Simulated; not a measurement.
# YbBi2Mg2, PBE: a self-consistent calculation at fixed positions

Program: an electronic-structure code (development build), plane waves with its own PAW datasets. The cell is strained, with displaced atoms. It was generated, and needn't be a real material.

## Input

Lengths are in Å, energies in eV and positions fractional. Keys for the starting density, mixing and convergence are left out.

```yaml
crystal:
  lattice:
    - [2.525017, 4.161854, -0.056256]
    - [-2.267683, 4.013282, 0.020856]
    - [-0.12475, -0.033064, 7.698593]
  atoms:
    - { symbol: Yb, position: [0.039857, 0.015688, 0.981543] }
    - { symbol: Bi, position: [0.715825, 0.635117, 0.265729] }
    - { symbol: Bi, position: [0.363478, 0.300994, 0.772419] }
    - { symbol: Mg, position: [0.672977, 0.659345, 0.639007] }
    - { symbol: Mg, position: [0.350728, 0.374063, 0.352492] }
kpoints:
  mp_grid: { grid: [4, 5, 3], shift: [0.5, 0.0, 0.0] }
magnetization:
  spin_polarized: false
scf:
  occupations: { method: fermi_dirac }
  lower_state_search: "off"
hamiltonian:
  pseudopotentials: { kind: paw }
  xc: pbe
basis:
  ecutwfc: 420
```

## Result

- Free energy: -42437.7590 eV per cell, -8487.5518 eV per atom (its zero depends on the PAW datasets)
- Energy extrapolated to zero smearing: -42437.7280 eV per cell
- Valence electrons: 74
- k-points at the start of the run: 30
- Spin: not polarised

Electrons near each atom are the smooth valence density's integral over a sphere (radii in Å: Yb 1.40, Bi 1.40, Mg 1.40). The spheres may overlap, only waves up to 11 Å⁻¹ are summed, and the values aren't ionic charges.

| Atom | Electrons |
|---|---|
| Yb 1 | 22.00 |
| Bi 2 | 13.06 |
| Bi 3 | 13.07 |
| Mg 4 | 8.89 |
| Mg 5 | 8.91 |

Long-wave Fourier components of the smooth valence density, as its integral over the cell times exp(-iG·r), in electrons:

| h k l | d, Å | Re | Im |
|---|---|---|---|
| 0 0 1 | 7.695 | 11.2 | 2.19 |
| 1 0 0 | 4.244 | 0.89 | -1.77 |
| 1 1 0 | 4.082 | 1.17 | -5.05 |
| 0 1 0 | 4.020 | -1.05 | -2.91 |
| 0 0 2 | 3.848 | -4.84 | 8.87 |
| 1 0 -1 | 3.768 | 14.8 | -5.89 |
| 1 0 1 | 3.667 | 28.8 | -8.36 |
| 1 1 -1 | 3.616 | 23.8 | -5.33 |
| 0 1 1 | 3.597 | 30.8 | 1.89 |
| 1 1 1 | 3.595 | 16.0 | -3.68 |
| 0 1 -1 | 3.529 | 17.0 | -11.0 |
| 1 0 -2 | 2.897 | 10.8 | -6.31 |
| 0 1 2 | 2.812 | 35.9 | 1.17 |
| 1 1 -2 | 2.810 | 34.9 | -10.2 |

This state isn't known to be the ground state.
